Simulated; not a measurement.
# GdKP2S7, a composed functional: a self-consistent calculation at fixed positions

Program: an electronic-structure code (development build), plane waves with its own PAW datasets. The cell is a known structure type with other elements put in, at an estimated volume. It was generated, and needn't be a real material.

## Input

Lengths are in Å, energies in eV and positions fractional. Keys for the starting density, mixing and convergence are left out.

```yaml
crystal:
  lattice:
    - [4.388428, 4.940009, 0.0]
    - [4.388428, -4.940009, 0.0]
    - [0.902404, 0.0, -6.436453]
  atoms:
    - { symbol: Gd, position: [0.5, 0.5, 0.0] }
    - { symbol: K, position: [0.0962, 0.9038, 0.5] }
    - { symbol: P, position: [0.0484, 0.3548, 0.9204] }
    - { symbol: P, position: [0.6452, 0.9516, 0.0796] }
    - { symbol: S, position: [0.8191, 0.4725, 0.769] }
    - { symbol: S, position: [0.5275, 0.1809, 0.231] }
    - { symbol: S, position: [0.5124, 0.8556, 0.8219] }
    - { symbol: S, position: [0.1444, 0.4876, 0.1781] }
    - { symbol: S, position: [0.3128, 0.3676, 0.7164] }
    - { symbol: S, position: [0.6324, 0.6872, 0.2836] }
    - { symbol: S, position: [0.9772, 0.0228, 0.0] }
kpoints:
  mp_grid: { grid: [3, 3, 3], shift: [0.0, 0.0, 0.0] }
magnetization:
  spin_polarized: false
scf:
  occupations: { method: fermi_dirac }
  lower_state_search: standard
hamiltonian:
  pseudopotentials: { kind: paw }
  xc: { exchange: r2scan, correlation: pbe }
basis:
  ecutwfc: 500
```

## Result

- Free energy: -18748.0262 eV per cell, -1704.3660 eV per atom (its zero depends on the PAW datasets)
- Energy extrapolated to zero smearing: -18747.9570 eV per cell
- Valence electrons: 79
- k-points at the start of the run: 10
- Spin: not polarised

Electrons near each atom are the smooth valence density's integral over a sphere (radii in Å: Gd 1.40, K 1.40, P 1.39, S 1.32). The spheres may overlap, only waves up to 11 Å⁻¹ are summed, and the values aren't ionic charges.

| Atom | Electrons |
|---|---|
| Gd 1 | 16.26 |
| K 2 | 7.79 |
| P 3 | 5.27 |
| P 4 | 5.27 |
| S 5 | 5.52 |
| S 6 | 5.52 |
| S 7 | 5.51 |
| S 8 | 5.51 |
| S 9 | 5.52 |
| S 10 | 5.52 |
| S 11 | 5.42 |

Long-wave Fourier components of the smooth valence density, as its integral over the cell times exp(-iG·r), in electrons:

| h k l | d, Å | Re | Im |
|---|---|---|---|
| 0 1 0 | 6.526 | -13.2 | 0.75 |
| 1 0 0 | 6.526 | -13.2 | -0.75 |
| 0 0 1 | 6.436 | 23.2 | 0.00 |
| 1 -1 0 | 4.940 | 16.9 | 3.96 |
| 0 1 1 | 4.842 | -12.4 | -8.48 |
| 1 0 1 | 4.842 | -12.4 | 8.48 |
| 0 1 -1 | 4.361 | -16.1 | -1.75 |
| 1 0 -1 | 4.361 | -16.1 | 1.75 |
| 1 1 0 | 4.346 | 7.92 | 0.00 |
| 1 -1 1 | 3.919 | 8.84 | 12.3 |
| 1 -1 -1 | 3.919 | 8.84 | 12.3 |
| 1 1 1 | 3.859 | 11.6 | 0.00 |
| 1 1 -1 | 3.390 | -0.73 | 0.00 |
| 0 2 0 | 3.263 | 17.7 | 10.0 |

This state isn't known to be the ground state.
